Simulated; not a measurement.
# Co3, LDA: a self-consistent calculation at fixed positions

Program: an electronic-structure code (development build), plane waves with its own PAW datasets. The cell is a slab in vacuum. It was generated, and needn't be a real material.

## Input

Lengths are in Å, energies in eV and positions fractional. Keys for the starting density, mixing and convergence are left out.

```yaml
crystal:
  lattice:
    - [2.518921, 0.0, 0.0]
    - [0.003628, -2.512418, 0.0]
    - [0.0, 0.0, 20.84397951]
  atoms:
    - { symbol: Co, position: [0.215042, 0.641116, 0.40779161] }
    - { symbol: Co, position: [0.766373, 0.27877, 0.49764258] }
    - { symbol: Co, position: [0.182293, 0.690985, 0.59220839] }
kpoints:
  mp_grid: { grid: [7, 7, 1], shift: [0.0, 0.5, 0.0] }
magnetization:
  spin_polarized: false
scf:
  occupations: { method: cold, width: 0.1946 }
  lower_state_search: "off"
hamiltonian:
  pseudopotentials: { kind: paw }
  xc: lda
efield:
  axis: 3
  dipole_correction: true
basis:
  ecutwfc: 420
```

## Result

- Free energy: -15183.7589 eV per cell, -5061.2530 eV per atom (its zero depends on the PAW datasets)
- Energy extrapolated to zero smearing: -15183.7566 eV per cell
- Valence electrons: 51
- k-points at the start of the run: 25
- Spin: not polarised

Electrons near each atom are the smooth valence density's integral over a sphere (radii in Å: Co 1.39). The spheres may overlap, only waves up to 11 Å⁻¹ are summed, and the values aren't ionic charges.

| Atom | Electrons |
|---|---|
| Co 1 | 16.47 |
| Co 2 | 16.72 |
| Co 3 | 16.40 |

Long-wave Fourier components of the smooth valence density, as its integral over the cell times exp(-iG·r), in electrons:

| h k l | d, Å | Re | Im |
|---|---|---|---|
| 0 0 1 | 20.844 | -45.1 | -0.25 |
| 0 0 2 | 10.422 | 29.7 | 0.49 |
| 0 0 3 | 6.948 | -10.7 | -0.71 |
| 0 0 4 | 5.211 | -5.40 | 0.90 |
| 0 0 5 | 4.169 | 13.5 | -1.07 |
| 0 0 6 | 3.474 | -12.1 | 1.20 |
| 0 0 7 | 2.978 | 3.03 | -1.30 |
| 0 0 8 | 2.606 | 9.55 | 1.37 |
| 1 0 0 | 2.519 | 8.31 | -10.0 |
| 0 1 0 | 2.512 | -13.3 | 8.11 |
| 1 0 1 | 2.501 | -7.36 | 7.74 |
| 1 0 -1 | 2.501 | -6.88 | 5.38 |
| 0 1 1 | 2.494 | 10.3 | -3.30 |
| 0 1 -1 | 2.494 | 12.6 | -6.66 |

This state isn't known to be the ground state.
